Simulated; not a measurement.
# TeClSe3Ti3, BLYP: a self-consistent calculation at fixed positions

Program: an electronic-structure code (development build), plane waves with its own PAW datasets. The cell is a known structure type with other elements put in, at an estimated volume. It was generated, and needn't be a real material.

## Input

Lengths are in Å, energies in eV and positions fractional. Keys for the starting density, mixing and convergence are left out.

```yaml
crystal:
  lattice:
    - [3.85163858, 2.22374659, 3.62821049]
    - [-3.85163858, 2.22374659, 3.62821049]
    - [0.0, -4.44749319, 3.62821049]
  atoms:
    - { symbol: Te, position: [0.25, 0.25, 0.25] }
    - { symbol: Cl, position: [0.5705, 0.5705, 0.5705] }
    - { symbol: Se, position: [0.97437, 0.46562, 0.97437] }
    - { symbol: Se, position: [0.97437, 0.97437, 0.46562] }
    - { symbol: Se, position: [0.46562, 0.97437, 0.97437] }
    - { symbol: Ti, position: [0.76984, 0.19811, 0.76984] }
    - { symbol: Ti, position: [0.76984, 0.76984, 0.19811] }
    - { symbol: Ti, position: [0.19811, 0.76984, 0.76984] }
kpoints:
  mp_grid: { grid: [3, 3, 3], shift: [0.5, 0.5, 0.5] }
magnetization:
  spin_polarized: false
scf:
  occupations: { method: fermi_dirac }
  lower_state_search: "off"
hamiltonian:
  pseudopotentials: { kind: paw }
  xc: blyp
basis:
  ecutwfc: 420
```

## Result

- Free energy: -32041.7348 eV per cell, -4005.2168 eV per atom (its zero depends on the PAW datasets)
- Energy extrapolated to zero smearing: -32041.5669 eV per cell
- Valence electrons: 107
- k-points at the start of the run: 6
- Spin: not polarised

Electrons near each atom are the smooth valence density's integral over a sphere (radii in Å: Te 1.40, Cl 1.28, Se 1.40, Ti 1.40). The spheres may overlap, only waves up to 11 Å⁻¹ are summed, and the values aren't ionic charges.

| Atom | Electrons |
|---|---|
| Te 1 | 14.28 |
| Cl 2 | 6.29 |
| Se 3 | 15.41 |
| Se 4 | 15.41 |
| Se 5 | 15.41 |
| Ti 6 | 11.00 |
| Ti 7 | 11.00 |
| Ti 8 | 11.00 |

Long-wave Fourier components of the smooth valence density, as its integral over the cell times exp(-iG·r), in electrons:

| h k l | d, Å | Re | Im |
|---|---|---|---|
| 0 0 1 | 5.688 | 14.8 | 1.12 |
| 0 1 0 | 5.688 | 14.8 | 1.12 |
| 1 0 0 | 5.688 | 14.8 | 1.12 |
| 1 1 0 | 4.217 | -11.5 | -3.21 |
| 0 1 1 | 4.217 | -11.5 | -3.21 |
| 1 0 1 | 4.217 | -11.5 | -3.21 |
| 0 1 -1 | 3.852 | -3.31 | 0.00 |
| 1 0 -1 | 3.852 | -3.31 | 0.00 |
| 1 -1 0 | 3.852 | -3.31 | 0.00 |
| 1 1 1 | 3.628 | -34.1 | 21.2 |
| 1 1 -1 | 3.189 | -36.1 | -35.1 |
| 1 -1 1 | 3.189 | -36.1 | -35.1 |
| 1 -1 -1 | 3.189 | -36.1 | 35.1 |
| 0 0 2 | 2.844 | 3.60 | 7.87 |

This state isn't known to be the ground state.
